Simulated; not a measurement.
# ThTe, a composed functional: a self-consistent calculation at fixed positions

Program: an electronic-structure code (development build), plane waves with its own PAW datasets. The cell matches entry 9008792 of the Crystallography Open Database, at 1.034 times its volume per atom.

## Input

Lengths are in Å, energies in eV and positions fractional. Keys for the starting density, mixing and convergence are left out.

```yaml
crystal:
  lattice:
    - [3.86923286, 0.0, 0.0]
    - [0.0, 3.86923286, 0.0]
    - [0.0, 0.0, 3.86923286]
  atoms:
    - { symbol: Th, position: [0.0, 0.0, 0.0] }
    - { symbol: Te, position: [0.5, 0.5, 0.5] }
kpoints:
  mp_grid: { grid: [5, 5, 5], shift: [0.0, 0.0, 0.0] }
magnetization:
  spin_polarized: false
scf:
  occupations: { method: fermi_dirac }
  lower_state_search: "off"
hamiltonian:
  pseudopotentials: { kind: paw }
  xc: { exchange: r2scan, correlation: pbesol }
basis:
  ecutwfc: 500
```

## Result

- Free energy: -20267.2044 eV per cell, -10133.6022 eV per atom (its zero depends on the PAW datasets)
- Energy extrapolated to zero smearing: -20267.1749 eV per cell
- Valence electrons: 28
- k-points at the start of the run: 10
- Spin: not polarised

Electrons near each atom are the smooth valence density's integral over a sphere (radii in Å: Th 1.40, Te 1.40). The spheres may overlap, only waves up to 11 Å⁻¹ are summed, and the values aren't ionic charges.

| Atom | Electrons |
|---|---|
| Th 1 | 8.53 |
| Te 2 | 14.29 |

Long-wave Fourier components of the smooth valence density, as its integral over the cell times exp(-iG·r), in electrons:

| h k l | d, Å | Re | Im |
|---|---|---|---|
| 0 0 1 | 3.869 | -5.60 | 0.00 |
| 0 1 0 | 3.869 | -5.60 | 0.00 |
| 1 0 0 | 3.869 | -5.60 | 0.00 |
| 0 1 1 | 2.736 | 11.6 | 0.00 |
| 0 1 -1 | 2.736 | 11.6 | 0.00 |
| 1 0 1 | 2.736 | 11.6 | 0.00 |
| 1 0 -1 | 2.736 | 11.6 | 0.00 |
| 1 1 0 | 2.736 | 11.6 | 0.00 |
| 1 -1 0 | 2.736 | 11.6 | 0.00 |
| 1 1 1 | 2.234 | -5.30 | 0.00 |
| 1 1 -1 | 2.234 | -5.30 | 0.00 |
| 1 -1 1 | 2.234 | -5.30 | 0.00 |
| 1 -1 -1 | 2.234 | -5.30 | 0.00 |
| 0 0 2 | 1.935 | 6.63 | 0.00 |

This state isn't known to be the ground state.
